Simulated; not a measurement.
# Ag3Dy3Sn3, PBE: a self-consistent calculation at fixed positions

Program: an electronic-structure code (development build), plane waves with its own PAW datasets. The cell is a known structure type with other elements put in, at an estimated volume. It was generated, and needn't be a real material.

## Input

Lengths are in Å, energies in eV and positions fractional. Keys for the starting density, mixing and convergence are left out.

```yaml
crystal:
  lattice:
    - [3.71719447, 6.43836411, 0.0]
    - [-3.71719447, 6.43836411, 0.0]
    - [0.0, 0.0, 4.39521391]
  atoms:
    - { symbol: Ag, position: [0.3333, 0.3334, 0.5] }
    - { symbol: Ag, position: [0.6667, 0.6666, 0.5] }
    - { symbol: Ag, position: [0.0, 0.0, 0.0] }
    - { symbol: Dy, position: [0.5845, 0.4155, 0.0] }
    - { symbol: Dy, position: [0.4155, 0.0, 0.0] }
    - { symbol: Dy, position: [0.0, 0.5845, 0.0] }
    - { symbol: Sn, position: [0.2471, 0.7529, 0.5] }
    - { symbol: Sn, position: [0.7529, 0.0, 0.5] }
    - { symbol: Sn, position: [0.0, 0.2471, 0.5] }
kpoints:
  mp_grid: { grid: [3, 3, 4], shift: [0.0, 0.0, 0.0] }
magnetization:
  spin_polarized: true
scf:
  occupations: { method: gaussian, width: 0.0615 }
hamiltonian:
  pseudopotentials: { kind: paw }
  xc: pbe
basis:
  ecutwfc: 420
```

## Result

- Free energy: -72664.4930 eV per cell, -8073.8326 eV per atom (its zero depends on the PAW datasets)
- Energy extrapolated to zero smearing: -72664.4647 eV per cell
- Valence electrons: 159
- k-points at the start of the run: 19 (the crystal's symmetry wasn't imposed)
- Spin: collinear
- Total spin moment of the cell: about 4.5 μB

Electrons near each atom are the smooth valence density's integral over a sphere (radii in Å: Ag 1.40, Dy 1.40, Sn 1.40). The spheres may overlap, only waves up to 11 Å⁻¹ are summed, and the values aren't ionic charges. The spin moments are the program's own, from other spheres that don't overlap.

| Atom | Electrons | Spin moment, μB |
|---|---|---|
| Ag 1 | 18.21 | 0.00 |
| Ag 2 | 18.21 | 0.00 |
| Ag 3 | 18.25 | -0.01 |
| Dy 4 | 17.79 | -4.56 |
| Dy 5 | 17.79 | 4.55 |
| Dy 6 | 17.79 | 4.55 |
| Sn 7 | 12.33 | -0.01 |
| Sn 8 | 12.33 | -0.01 |
| Sn 9 | 12.34 | -0.01 |

Long-wave Fourier components of the smooth valence density, as the integral over the cell of the density times exp(-iG·r), in electrons:

| h k l | d, Å | Re | Im |
|---|---|---|---|
| 0 1 0 | 6.438 | -0.20 | 0.00 |
| 1 0 0 | 6.438 | -0.18 | 0.00 |
| 1 1 0 | 6.438 | -0.18 | 0.00 |
| 0 0 1 | 4.395 | -0.47 | 0.00 |
| 1 -1 0 | 3.717 | 16.2 | -8.25 |
| 1 2 0 | 3.717 | 16.2 | -8.25 |
| 2 1 0 | 3.717 | 16.2 | 8.25 |
| 0 1 1 | 3.630 | 8.39 | 0.00 |
| 0 1 -1 | 3.630 | 8.39 | 0.00 |
| 1 0 1 | 3.630 | 8.38 | 0.00 |
| 1 0 -1 | 3.630 | 8.37 | 0.00 |
| 1 1 1 | 3.630 | 8.37 | 0.00 |
| 1 1 -1 | 3.630 | 8.37 | 0.00 |
| 0 2 0 | 3.219 | 17.3 | 0.00 |

This state isn't known to be the ground state. An open f shell has many self-consistent states, and a run often ends in a higher one.
